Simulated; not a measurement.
# MnF3Cs, PBEsol: a self-consistent calculation at fixed positions

Program: an electronic-structure code (development build), plane waves with its own PAW datasets. The cell is a known structure type with other elements put in, at an estimated volume. It was generated, and needn't be a real material.

## Input

Lengths are in Å, energies in eV and positions fractional. Keys for the starting density, mixing and convergence are left out.

```yaml
crystal:
  lattice:
    - [4.36574707, 0.0, 0.0]
    - [0.0, 4.36574707, 0.0]
    - [0.0, 0.0, 4.36574707]
  atoms:
    - { symbol: Mn, position: [0.0, 0.0, 0.0], spin: 5.0 }
    - { symbol: F, position: [0.5, 0.0, 0.0] }
    - { symbol: F, position: [0.0, 0.5, 0.0] }
    - { symbol: F, position: [0.0, 0.0, 0.5] }
    - { symbol: Cs, position: [0.5, 0.5, 0.5] }
kpoints:
  mp_grid: { grid: [4, 4, 4], shift: [0.0, 0.0, 0.0] }
magnetization:
  spin_polarized: true
scf:
  occupations: { method: fermi_dirac }
hamiltonian:
  pseudopotentials: { kind: paw }
  xc: pbesol
basis:
  ecutwfc: 420
```

## Result

- Free energy: -11859.9028 eV per cell, -2371.9806 eV per atom (its zero depends on the PAW datasets)
- Energy extrapolated to zero smearing: -11859.9027 eV per cell
- Valence electrons: 45
- k-points at the start of the run: 10
- Spin: collinear
- Total spin moment of the cell: about 5.0 μB

Electrons near each atom are the smooth valence density's integral over a sphere (radii in Å: Mn 1.40, F 0.96, Cs 1.40). The spheres may overlap, only waves up to 11 Å⁻¹ are summed, and the values aren't ionic charges. The spin moments are the program's own, from other spheres that don't overlap.

| Atom | Electrons | Spin moment, μB |
|---|---|---|
| Mn 1 | 13.92 | 4.24 |
| F 2 | 6.68 | 0.07 |
| F 3 | 6.68 | 0.07 |
| F 4 | 6.68 | 0.07 |
| Cs 5 | 6.71 | 0.00 |

Long-wave Fourier components of the smooth valence density, as its integral over the cell times exp(-iG·r), in electrons:

| h k l | d, Å | Re | Im |
|---|---|---|---|
| 0 0 1 | 4.366 | 13.3 | 0.00 |
| 0 1 0 | 4.366 | 13.3 | 0.00 |
| 1 0 0 | 4.366 | 13.3 | 0.00 |
| 0 1 1 | 3.087 | 8.02 | 0.00 |
| 0 1 -1 | 3.087 | 8.02 | 0.00 |
| 1 0 1 | 3.087 | 8.02 | 0.00 |
| 1 0 -1 | 3.087 | 8.02 | 0.00 |
| 1 1 0 | 3.087 | 8.02 | 0.00 |
| 1 -1 0 | 3.087 | 8.02 | 0.00 |
| 1 1 1 | 2.521 | -7.44 | 0.00 |
| 1 1 -1 | 2.521 | -7.44 | 0.00 |
| 1 -1 1 | 2.521 | -7.44 | 0.00 |
| 1 -1 -1 | 2.521 | -7.44 | 0.00 |
| 0 0 2 | 2.183 | 22.4 | 0.00 |

This state isn't known to be the ground state.
